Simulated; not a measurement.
# P15Sr12, r2SCAN: a self-consistent calculation at fixed positions

Program: an electronic-structure code (development build), plane waves with its own PAW datasets. The cell is a crystal's, with a point defect. It was generated, and needn't be a real material.

## Input

Lengths are in Å, energies in eV and positions fractional. Keys for the starting density, mixing and convergence are left out.

```yaml
crystal:
  lattice:
    - [-0.024967, 8.654202, 8.768193]
    - [4.554378, -4.448521, 4.493034]
    - [4.360932, 4.339315, -4.408794]
  atoms:
    - { symbol: P, position: [0.080818, 0.093992, 0.089172] }
    - { symbol: P, position: [0.582639, 0.603574, 0.585941] }
    - { symbol: P, position: [0.432969, 0.105183, 0.592891] }
    - { symbol: P, position: [0.939289, 0.596811, 0.057925] }
    - { symbol: P, position: [0.237202, 0.740891, 0.089157] }
    - { symbol: P, position: [0.758392, 0.297606, 0.606064] }
    - { symbol: P, position: [0.499848, 0.342679, 0.017967] }
    - { symbol: P, position: [0.144955, 0.318107, 0.833671] }
    - { symbol: P, position: [0.678267, 0.81705, 0.338591] }
    - { symbol: P, position: [0.318304, 0.327246, 0.348048] }
    - { symbol: P, position: [0.844246, 0.85966, 0.829196] }
    - { symbol: P, position: [0.018577, 0.3469, 0.479022] }
    - { symbol: P, position: [0.509411, 0.853455, 0.01666] }
    - { symbol: P, position: [0.261924, 0.724168, 0.570584] }
    - { symbol: P, position: [0.742414, 0.242762, 0.071104] }
    - { symbol: Sr, position: [0.11535, 0.503679, 0.221066] }
    - { symbol: Sr, position: [0.620277, 0.999621, 0.761323] }
    - { symbol: Sr, position: [0.208659, 0.056341, 0.45302] }
    - { symbol: Sr, position: [0.703556, 0.570261, 0.942556] }
    - { symbol: Sr, position: [0.376493, 0.529224, 0.773196] }
    - { symbol: Sr, position: [0.861737, 0.036507, 0.243493] }
    - { symbol: Sr, position: [0.074743, 0.711193, 0.80435] }
    - { symbol: Sr, position: [0.550167, 0.199133, 0.304667] }
    - { symbol: Sr, position: [0.295809, 0.062763, 0.960015] }
    - { symbol: Sr, position: [0.821701, 0.551364, 0.425073] }
    - { symbol: Sr, position: [0.416634, 0.697172, 0.307471] }
    - { symbol: Sr, position: [0.925776, 0.154021, 0.811549] }
kpoints:
  mp_grid: { grid: [2, 3, 3], shift: [0.0, 0.5, 0.5] }
magnetization:
  spin_polarized: false
scf:
  occupations: { method: gaussian, width: 0.0185 }
  lower_state_search: "off"
hamiltonian:
  pseudopotentials: { kind: paw }
  xc: r2scan
basis:
  ecutwfc: 500
```

## Result

- Free energy: -54060.6870 eV per cell, -2002.2477 eV per atom (its zero depends on the PAW datasets)
- Energy extrapolated to zero smearing: -54060.6837 eV per cell
- Valence electrons: 195
- k-points at the start of the run: 10
- Spin: not polarised

Electrons near each atom are the smooth valence density's integral over a sphere (radii in Å: P 1.39, Sr 1.40). The spheres may overlap, only waves up to 11 Å⁻¹ are summed, and the values aren't ionic charges.

| Atom | Electrons |
|---|---|
| P 1 | 4.29 |
| P 2 | 4.17 |
| P 3 | 4.27 |
| P 4 | 4.29 |
| P 5 | 4.44 |
| P 6 | 4.28 |
| P 7 | 4.21 |
| P 8 | 4.23 |
| P 9 | 4.18 |
| P 10 | 4.24 |
| P 11 | 4.41 |
| P 12 | 4.21 |
| P 13 | 4.28 |
| P 14 | 4.40 |
| P 15 | 4.37 |
| Sr 16 | 8.22 |
| Sr 17 | 8.15 |
| Sr 18 | 8.12 |
| Sr 19 | 8.12 |
| Sr 20 | 8.11 |
| Sr 21 | 8.11 |
| Sr 22 | 8.13 |
| Sr 23 | 8.14 |
| Sr 24 | 8.10 |
| Sr 25 | 8.10 |
| Sr 26 | 8.15 |
| Sr 27 | 8.21 |

Long-wave Fourier components of the smooth valence density, as its integral over the cell times exp(-iG·r), in electrons:

| h k l | d, Å | Re | Im |
|---|---|---|---|
| 1 0 0 | 12.319 | -2.77 | -1.87 |
| 0 1 0 | 7.365 | -0.95 | -2.77 |
| 0 0 1 | 7.154 | 8.91 | -1.27 |
| 1 1 0 | 6.333 | 0.30 | -3.20 |
| 1 -1 0 | 6.310 | -6.10 | 3.95 |
| 0 1 -1 | 6.252 | 7.42 | 0.15 |
| 1 0 -1 | 6.216 | 8.11 | 0.24 |
| 2 0 0 | 6.159 | -7.22 | 1.62 |
| 1 0 1 | 6.157 | 3.71 | 2.52 |
| 1 1 -1 | 5.604 | 4.84 | 2.06 |
| 1 -1 1 | 5.546 | 1.51 | 2.72 |
| 2 1 0 | 4.735 | -1.56 | -3.19 |
| 2 -1 0 | 4.715 | -2.38 | 4.53 |
| 2 0 -1 | 4.693 | 1.70 | -4.42 |

This state isn't known to be the ground state.
